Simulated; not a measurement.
# Pt3BPr, a composed functional: a self-consistent calculation at fixed positions

Program: an electronic-structure code (development build), plane waves with its own PAW datasets. The cell matches entry 1511302 of the Crystallography Open Database, at 1.044 times its volume per atom.

## Input

Lengths are in Å, energies in eV and positions fractional. Keys for the starting density, mixing and convergence are left out.

```yaml
crystal:
  lattice:
    - [4.05332, 0.0, 0.0]
    - [0.0, 4.05332, 0.0]
    - [0.0, 0.0, 5.134882]
  atoms:
    - { symbol: Pt, position: [0.0, 0.5, 0.5] }
    - { symbol: Pt, position: [0.5, 0.0, 0.5] }
    - { symbol: B, position: [0.5, 0.5, 0.665] }
    - { symbol: Pr, position: [0.0, 0.0, 0.0] }
    - { symbol: Pt, position: [0.5, 0.5, 0.1076] }
kpoints:
  mp_grid: { grid: [5, 5, 4], shift: [0.0, 0.0, 0.5] }
magnetization:
  spin_polarized: false
scf:
  occupations: { method: fermi_dirac }
  lower_state_search: "off"
hamiltonian:
  pseudopotentials: { kind: paw }
  xc: { exchange: slater, correlation: pbe }
basis:
  ecutwfc: 420
```

## Result

- Free energy: -43295.8065 eV per cell, -8659.1613 eV per atom (its zero depends on the PAW datasets)
- Energy extrapolated to zero smearing: -43295.5874 eV per cell
- Valence electrons: 70
- k-points at the start of the run: 12
- Spin: not polarised

Electrons near each atom are the smooth valence density's integral over a sphere (radii in Å: Pt 1.40, B 1.15, Pr 1.40). The spheres may overlap, only waves up to 11 Å⁻¹ are summed, and the values aren't ionic charges.

| Atom | Electrons |
|---|---|
| Pt 1 | 17.06 |
| Pt 2 | 17.06 |
| B 3 | 2.93 |
| Pr 4 | 10.42 |
| Pt 5 | 17.07 |

Long-wave Fourier components of the smooth valence density, as its integral over the cell times exp(-iG·r), in electrons:

| h k l | d, Å | Re | Im |
|---|---|---|---|
| 0 0 1 | 5.135 | -9.95 | -7.40 |
| 0 1 0 | 4.053 | -7.47 | 0.00 |
| 1 0 0 | 4.053 | -7.47 | 0.00 |
| 0 1 1 | 3.182 | -2.25 | 5.85 |
| 0 1 -1 | 3.182 | -2.25 | -5.85 |
| 1 0 1 | 3.182 | -2.25 | 5.85 |
| 1 0 -1 | 3.182 | -2.25 | -5.85 |
| 1 1 0 | 2.866 | -3.98 | 0.00 |
| 1 -1 0 | 2.866 | -3.98 | 0.00 |
| 0 0 2 | 2.567 | 24.1 | -9.82 |
| 1 1 1 | 2.503 | 28.2 | -4.77 |
| 1 1 -1 | 2.503 | 28.2 | 4.77 |
| 1 -1 1 | 2.503 | 28.2 | -4.77 |
| 1 -1 -1 | 2.503 | 28.2 | 4.77 |

This state isn't known to be the ground state.
